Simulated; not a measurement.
# Ni2Pt6, a composed functional: a self-consistent calculation at fixed positions

Program: an electronic-structure code (development build), plane waves with its own PAW datasets. The cell is disordered. It was generated, and needn't be a real material.

## Input

Lengths are in Å, energies in eV and positions fractional. Keys for the starting density, mixing and convergence are left out.

```yaml
crystal:
  lattice:
    - [5.336602, 1.239083, -0.454955]
    - [-0.135132, 4.944592, -0.269247]
    - [0.123102, -0.575715, 4.764144]
  atoms:
    - { symbol: Ni, position: [0.731759, 0.910086, 0.117723] }
    - { symbol: Ni, position: [0.435487, 0.286903, 0.365531] }
    - { symbol: Pt, position: [0.863783, 0.164049, 0.768328] }
    - { symbol: Pt, position: [0.495017, 0.534376, 0.973041] }
    - { symbol: Pt, position: [0.343021, 0.083802, 0.777448] }
    - { symbol: Pt, position: [0.659013, 0.681413, 0.5208] }
    - { symbol: Pt, position: [0.986254, 0.265126, 0.298335] }
    - { symbol: Pt, position: [0.124885, 0.67078, 0.631035] }
kpoints:
  mp_grid: { grid: [4, 4, 4], shift: [0.0, 0.0, 0.5] }
magnetization:
  spin_polarized: false
scf:
  occupations: { method: fermi_dirac }
  lower_state_search: "off"
hamiltonian:
  pseudopotentials: { kind: paw }
  xc: { exchange: pbe, correlation: pbe }
basis:
  ecutwfc: 420
```

## Result

- Free energy: -86814.6401 eV per cell, -10851.8300 eV per atom (its zero depends on the PAW datasets)
- Energy extrapolated to zero smearing: -86814.4367 eV per cell
- Valence electrons: 144
- k-points at the start of the run: 32
- Spin: not polarised

Electrons near each atom are the smooth valence density's integral over a sphere (radii in Å: Ni 1.38, Pt 1.40). The spheres may overlap, only waves up to 11 Å⁻¹ are summed, and the values aren't ionic charges.

| Atom | Electrons |
|---|---|
| Ni 1 | 17.77 |
| Ni 2 | 17.86 |
| Pt 3 | 17.21 |
| Pt 4 | 17.19 |
| Pt 5 | 17.16 |
| Pt 6 | 17.20 |
| Pt 7 | 17.16 |
| Pt 8 | 17.18 |

Long-wave Fourier components of the smooth valence density, as its integral over the cell times exp(-iG·r), in electrons:

| h k l | d, Å | Re | Im |
|---|---|---|---|
| 1 0 0 | 5.376 | -12.8 | 11.4 |
| 0 1 0 | 4.787 | 1.23 | -12.1 |
| 0 0 1 | 4.721 | -8.89 | 7.11 |
| 1 1 0 | 3.974 | -1.40 | 4.33 |
| 0 1 -1 | 3.670 | 22.0 | -4.81 |
| 1 0 -1 | 3.640 | -20.6 | 4.63 |
| 1 0 1 | 3.461 | 4.74 | 12.9 |
| 1 1 -1 | 3.334 | 2.83 | -11.3 |
| 1 -1 0 | 3.276 | 19.7 | 13.4 |
| 0 1 1 | 3.119 | 1.27 | 5.62 |
| 1 1 1 | 2.812 | 15.6 | 12.5 |
| 1 -1 1 | 2.798 | 16.9 | -0.60 |
| 2 0 0 | 2.688 | 6.37 | 8.60 |
| 1 -1 -1 | 2.597 | -5.65 | 29.3 |

This state isn't known to be the ground state.
